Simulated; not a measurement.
# NpAs, PBE: a self-consistent calculation at fixed positions

Program: an electronic-structure code (development build), plane waves with its own PAW datasets. The cell matches entry 1540223 of the Crystallography Open Database, at 1.026 times its volume per atom.

## Input

Lengths are in Å, energies in eV and positions fractional. Keys for the starting density, mixing and convergence are left out.

```yaml
crystal:
  lattice:
    - [0.0, 2.935868, 2.935868]
    - [2.935868, 0.0, 2.935868]
    - [2.935868, 2.935868, 0.0]
  atoms:
    - { symbol: Np, position: [0.5, 0.5, 0.5] }
    - { symbol: As, position: [0.0, 0.0, 0.0] }
kpoints:
  mp_grid: { grid: [5, 5, 5], shift: [0.0, 0.0, 0.0] }
magnetization:
  spin_polarized: false
scf:
  occupations: { method: cold, width: 0.0714 }
  lower_state_search: "off"
hamiltonian:
  pseudopotentials: { kind: paw }
  xc: pbe
basis:
  ecutwfc: 420
```

## Result

- Free energy: -19421.0090 eV per cell, -9710.5045 eV per atom (its zero depends on the PAW datasets)
- Energy extrapolated to zero smearing: -19421.0066 eV per cell
- Valence electrons: 30
- k-points at the start of the run: 10
- Spin: not polarised

Electrons near each atom are the smooth valence density's integral over a sphere (radii in Å: Np 1.40, As 1.40). The spheres may overlap, only waves up to 11 Å⁻¹ are summed, and the values aren't ionic charges.

| Atom | Electrons |
|---|---|
| Np 1 | 11.98 |
| As 2 | 14.26 |

Long-wave Fourier components of the smooth valence density, as the integral over the cell of the density times exp(-iG·r), in electrons:

| h k l | d, Å | Re | Im |
|---|---|---|---|
| 0 0 1 | 3.390 | 3.32 | 0.00 |
| 0 1 0 | 3.390 | 3.32 | 0.00 |
| 1 0 0 | 3.390 | 3.32 | 0.00 |
| 1 1 1 | 3.390 | 3.32 | 0.00 |
| 0 1 1 | 2.936 | 16.1 | 0.00 |
| 1 0 1 | 2.936 | 16.1 | 0.00 |
| 1 1 0 | 2.936 | 16.1 | 0.00 |
| 0 1 -1 | 2.076 | 10.6 | 0.00 |
| 1 0 -1 | 2.076 | 10.6 | 0.00 |
| 1 1 2 | 2.076 | 10.6 | 0.00 |
| 1 2 1 | 2.076 | 10.6 | 0.00 |
| 1 -1 0 | 2.076 | 10.6 | 0.00 |
| 2 1 1 | 2.076 | 10.6 | 0.00 |
| 0 1 2 | 1.770 | 4.24 | 0.00 |

This state isn't known to be the ground state.
